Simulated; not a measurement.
# SeO2Gd2, r2SCAN with spin-orbit coupling: a self-consistent calculation at fixed positions

Program: an electronic-structure code (development build), plane waves with its own PAW datasets. The cell is strained, with displaced atoms. It was generated, and needn't be a real material.

## Input

Lengths are in Å, energies in eV and positions fractional. Keys for the starting density, mixing and convergence are left out.

```yaml
crystal:
  lattice:
    - [3.871886, -0.000358, -0.007256]
    - [-1.936253, 3.341406, -0.006457]
    - [-0.012841, -0.020609, 6.849263]
  atoms:
    - { symbol: Se, position: [0.997957, 0.985968, 0.006237] }
    - { symbol: O, position: [0.354751, 0.671486, 0.617025] }
    - { symbol: O, position: [0.683418, 0.337134, 0.389084] }
    - { symbol: Gd, position: [0.341517, 0.693323, 0.292398], spin: 7, spin_axis: [-0.00187, -0.00301, 0.99999] }
    - { symbol: Gd, position: [0.670895, 0.348674, 0.714026], spin: -7, spin_axis: [-0.00187, -0.00301, 0.99999] }
kpoints:
  mp_grid: { grid: [5, 5, 3], shift: [0.0, 0.5, 0.5] }
magnetization:
  noncollinear: true
  spin_orbit: true
scf:
  occupations: { method: fermi_dirac }
hamiltonian:
  pseudopotentials: { kind: paw_fr }
  xc: r2scan
basis:
  ecutwfc: 500
```

## Result

- Free energy: -25278.0467 eV per cell, -5055.6093 eV per atom (its zero depends on the PAW datasets)
- Energy extrapolated to zero smearing: -25278.0467 eV per cell
- Valence electrons: 64
- k-points at the start of the run: 75
- Spin: spinor wavefunctions
- Total spin moment of the cell: about (0.0, 0.0, 0.0) μB

Electrons near each atom are the smooth valence density's integral over a sphere (radii in Å: Se 1.40, O 0.95, Gd 1.40). The spheres may overlap, only waves up to 11 Å⁻¹ are summed, and the values aren't ionic charges. The spin moments are the program's own, under a smooth weight round each atom that overlaps its neighbours', so an atom can show some of a neighbour's spin and they needn't add up to the total.

| Atom | Electrons | Spin moment (x, y, z), μB |
|---|---|---|
| Se 1 | 15.27 | 0.00, 0.00, 0.00 |
| O 2 | 5.76 | 0.00, 0.00, -0.05 |
| O 3 | 5.76 | 0.00, 0.00, 0.06 |
| Gd 4 | 15.79 | -0.01, -0.02, 6.68 |
| Gd 5 | 15.78 | 0.01, 0.02, -6.68 |

Long-wave Fourier components of the smooth valence density, as its integral over the cell times exp(-iG·r), in electrons:

| h k l | d, Å | Re | Im |
|---|---|---|---|
| 0 0 1 | 6.849 | -1.53 | -0.27 |
| 0 0 2 | 3.425 | -7.06 | -0.16 |
| 1 -1 0 | 3.350 | -4.90 | -1.52 |
| 1 0 0 | 3.350 | -4.90 | 1.22 |
| 0 1 0 | 3.341 | -3.79 | 2.57 |
| 1 0 -1 | 3.017 | 29.5 | 0.35 |
| 0 1 -1 | 3.010 | 4.25 | 3.08 |
| 1 -1 -1 | 3.010 | 5.13 | -2.71 |
| 1 -1 1 | 3.009 | 29.0 | 0.39 |
| 1 0 1 | 3.002 | 4.91 | -0.64 |
| 0 1 1 | 2.996 | 29.2 | -2.43 |
| 1 0 -2 | 2.402 | 15.9 | 0.35 |
| 0 1 -2 | 2.399 | 15.8 | 0.19 |
| 1 -1 -2 | 2.395 | 16.4 | 2.32 |

This state isn't known to be the ground state.
